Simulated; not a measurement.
# O2H2Li2, r2SCAN: a self-consistent calculation at fixed positions

Program: an electronic-structure code (development build), plane waves with its own PAW datasets. The cell is a slab in vacuum. It was generated, and needn't be a real material.

## Input

Lengths are in Å, energies in eV and positions fractional. Keys for the starting density, mixing and convergence are left out.

```yaml
crystal:
  lattice:
    - [3.511247, 0.0, 0.0]
    - [-0.015137, -4.300972, 0.0]
    - [0.0, 0.0, 15.745136]
  atoms:
    - { symbol: O, position: [0.005324, 0.18589, 0.057728] }
    - { symbol: O, position: [0.491074, 0.796304, 0.170916] }
    - { symbol: H, position: [0.986067, 0.369532, 0.051251] }
    - { symbol: H, position: [0.47519, 0.610306, 0.165838] }
    - { symbol: Li, position: [0.958279, 0.017146, 0.165564] }
    - { symbol: Li, position: [0.506954, 0.966474, 0.056578] }
kpoints:
  mp_grid: { grid: [5, 4, 1], shift: [0.0, 0.5, 0.0] }
magnetization:
  spin_polarized: false
scf:
  occupations: { method: cold, width: 0.0925 }
  lower_state_search: "off"
hamiltonian:
  pseudopotentials: { kind: paw }
  xc: r2scan
basis:
  ecutwfc: 500
```

## Result

- Free energy: -1580.9216 eV per cell, -263.4869 eV per atom (its zero depends on the PAW datasets)
- Energy extrapolated to zero smearing: -1580.9216 eV per cell
- Valence electrons: 20
- k-points at the start of the run: 10
- Spin: not polarised

Electrons near each atom are the smooth valence density's integral over a sphere (radii in Å: O 0.95, H 0.66, Li 1.40). The spheres may overlap, only waves up to 11 Å⁻¹ are summed, and the values aren't ionic charges.

| Atom | Electrons |
|---|---|
| O 1 | 6.05 |
| O 2 | 6.04 |
| H 3 | 1.63 |
| H 4 | 1.60 |
| Li 5 | 3.47 |
| Li 6 | 3.26 |

Long-wave Fourier components of the smooth valence density, as its integral over the cell times exp(-iG·r), in electrons:

| h k l | d, Å | Re | Im |
|---|---|---|---|
| 0 0 1 | 15.745 | 14.0 | -12.1 |
| 0 0 2 | 7.873 | 2.15 | -14.2 |
| 0 0 3 | 5.248 | -4.63 | -7.40 |
| 0 1 0 | 4.301 | 7.16 | 0.38 |
| 0 1 1 | 4.149 | 8.31 | -6.41 |
| 0 1 -1 | 4.149 | 2.09 | 1.93 |
| 0 0 4 | 3.936 | -2.58 | -0.82 |
| 0 1 2 | 3.774 | 2.41 | -11.9 |
| 0 1 -2 | 3.774 | -0.02 | -1.57 |
| 1 0 0 | 3.511 | -0.05 | 0.10 |
| 1 0 1 | 3.427 | 1.83 | 2.08 |
| 1 0 -1 | 3.427 | 1.63 | -1.99 |
| 0 1 3 | 3.327 | -5.83 | -10.3 |
| 0 1 -3 | 3.327 | 3.17 | -4.14 |

This state isn't known to be the ground state.
